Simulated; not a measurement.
# Li4K2Gd2, PBE: a self-consistent calculation at fixed positions

Program: an electronic-structure code (development build), plane waves with its own PAW datasets. The cell is a known structure type with other elements put in, at an estimated volume. It was generated, and needn't be a real material.

## Input

Lengths are in Å, energies in eV and positions fractional. Keys for the starting density, mixing and convergence are left out.

```yaml
crystal:
  lattice:
    - [4.00049618, 6.92905752, 0.0]
    - [-2.00024809, 3.46452876, 0.0]
    - [0.0, -2.3096855, 7.2449715]
  atoms:
    - { symbol: Li, position: [0.131295, 0.26259, 0.78777] }
    - { symbol: Li, position: [0.631295, 0.26259, 0.78777] }
    - { symbol: Li, position: [0.368705, 0.73741, 0.21223] }
    - { symbol: Li, position: [0.868705, 0.73741, 0.21223] }
    - { symbol: K, position: [0.25, 0.5, 0.5] }
    - { symbol: K, position: [0.75, 0.5, 0.5] }
    - { symbol: Gd, position: [0.0, 0.0, 0.0] }
    - { symbol: Gd, position: [0.5, 0.0, 0.0] }
kpoints:
  mp_grid: { grid: [3, 5, 3], shift: [0.5, 0.5, 0.0] }
magnetization:
  spin_polarized: true
scf:
  occupations: { method: fermi_dirac }
hamiltonian:
  pseudopotentials: { kind: paw }
  xc: pbe
basis:
  ecutwfc: 420
```

## Result

- Free energy: -22553.3509 eV per cell, -2819.1689 eV per atom (its zero depends on the PAW datasets)
- Energy extrapolated to zero smearing: -22553.2342 eV per cell
- Valence electrons: 66
- k-points at the start of the run: 23
- Spin: collinear
- Total spin moment of the cell: about 17.9 μB

Electrons near each atom are the smooth valence density's integral over a sphere (radii in Å: Li 1.40, K 1.40, Gd 1.40). The spheres may overlap, only waves up to 11 Å⁻¹ are summed, and the values aren't ionic charges. The spin moments are the program's own, from other spheres that don't overlap.

| Atom | Electrons | Spin moment, μB |
|---|---|---|
| Li 1 | 2.74 | 0.18 |
| Li 2 | 2.74 | 0.18 |
| Li 3 | 2.74 | 0.18 |
| Li 4 | 2.74 | 0.18 |
| K 5 | 7.90 | 0.02 |
| K 6 | 7.90 | 0.02 |
| Gd 7 | 15.79 | 7.35 |
| Gd 8 | 15.79 | 7.35 |

Long-wave Fourier components of the smooth valence density, as its integral over the cell times exp(-iG·r), in electrons:

| h k l | d, Å | Re | Im |
|---|---|---|---|
| 0 0 1 | 7.245 | 19.0 | 0.00 |
| 0 0 2 | 3.623 | 28.3 | 0.00 |
| 2 0 0 | 3.421 | 11.0 | 0.00 |
| 2 1 -1 | 3.421 | 11.0 | 0.00 |
| 0 1 0 | 3.421 | 11.0 | 0.00 |
| 2 0 -1 | 3.301 | 25.8 | 0.00 |
| 0 1 -1 | 3.301 | 25.8 | 0.00 |
| 2 1 0 | 3.301 | 25.8 | 0.00 |
| 2 0 1 | 2.921 | 36.6 | 0.00 |
| 0 1 1 | 2.921 | 36.6 | 0.00 |
| 2 1 -2 | 2.921 | 36.6 | 0.00 |
| 2 0 -2 | 2.709 | 7.06 | 0.00 |
| 2 1 1 | 2.709 | 7.06 | 0.00 |
| 0 1 -2 | 2.709 | 7.06 | 0.00 |

This state isn't known to be the ground state.
